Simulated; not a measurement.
# Si2P, BLYP: a self-consistent calculation at fixed positions

Program: an electronic-structure code (development build), plane waves with its own PAW datasets. The cell is a known structure type with other elements put in, at an estimated volume, with no exact symmetry. It was generated, and needn't be a real material.

## Input

Lengths are in Å, energies in eV and positions fractional. Keys for the starting density, mixing and convergence are left out.

```yaml
crystal:
  lattice:
    - [-0.01730152, 3.34108346, 0.01062307]
    - [3.22010056, -0.0172133, 0.0156314]
    - [1.58221746, 1.64896451, -4.0385574]
  atoms:
    - { symbol: Si, position: [0.357348, 0.339595, 0.325385] }
    - { symbol: Si, position: [0.670793, 0.655539, 0.664788] }
    - { symbol: P, position: [0.026171, 0.032905, 0.958895] }
kpoints:
  mp_grid: { grid: [6, 6, 5], shift: [0.0, 0.0, 0.0] }
magnetization:
  spin_polarized: false
scf:
  occupations: { method: fermi_dirac, width: 0.0488 }
  lower_state_search: "off"
hamiltonian:
  pseudopotentials: { kind: paw }
  xc: blyp
basis:
  ecutwfc: 420
```

## Result

- Free energy: -2035.7601 eV per cell, -678.5867 eV per atom (its zero depends on the PAW datasets)
- Energy extrapolated to zero smearing: -2035.7532 eV per cell
- Valence electrons: 13
- k-points at the start of the run: 92
- Spin: not polarised

Electrons near each atom are the smooth valence density's integral over a sphere (radii in Å: Si 1.40, P 1.39). The spheres may overlap, only waves up to 11 Å⁻¹ are summed, and the values aren't ionic charges.

| Atom | Electrons |
|---|---|
| Si 1 | 3.33 |
| Si 2 | 3.40 |
| P 3 | 4.64 |

Long-wave Fourier components of the smooth valence density, as its integral over the cell times exp(-iG·r), in electrons:

| h k l | d, Å | Re | Im |
|---|---|---|---|
| 0 0 1 | 4.051 | 0.85 | 0.68 |
| 1 0 0 | 3.096 | 0.60 | -0.20 |
| 1 0 1 | 3.082 | 0.85 | 0.24 |
| 0 1 0 | 3.002 | 0.58 | -0.39 |
| 0 1 1 | 2.982 | 0.79 | 0.04 |
| 1 -1 0 | 2.331 | 1.53 | -0.04 |
| 1 1 1 | 2.306 | 1.43 | -0.11 |
| 1 0 -1 | 2.107 | 0.69 | -0.24 |
| 1 0 2 | 2.094 | 0.64 | 0.16 |
| 0 1 -1 | 2.079 | 0.59 | -0.21 |
| 0 1 2 | 2.060 | 0.54 | 0.14 |
| 0 0 2 | 2.026 | 0.30 | 0.19 |
| 1 -1 1 | 2.022 | 0.29 | 0.12 |
| 1 -1 -1 | 2.018 | 0.30 | -0.08 |

This state isn't known to be the ground state.
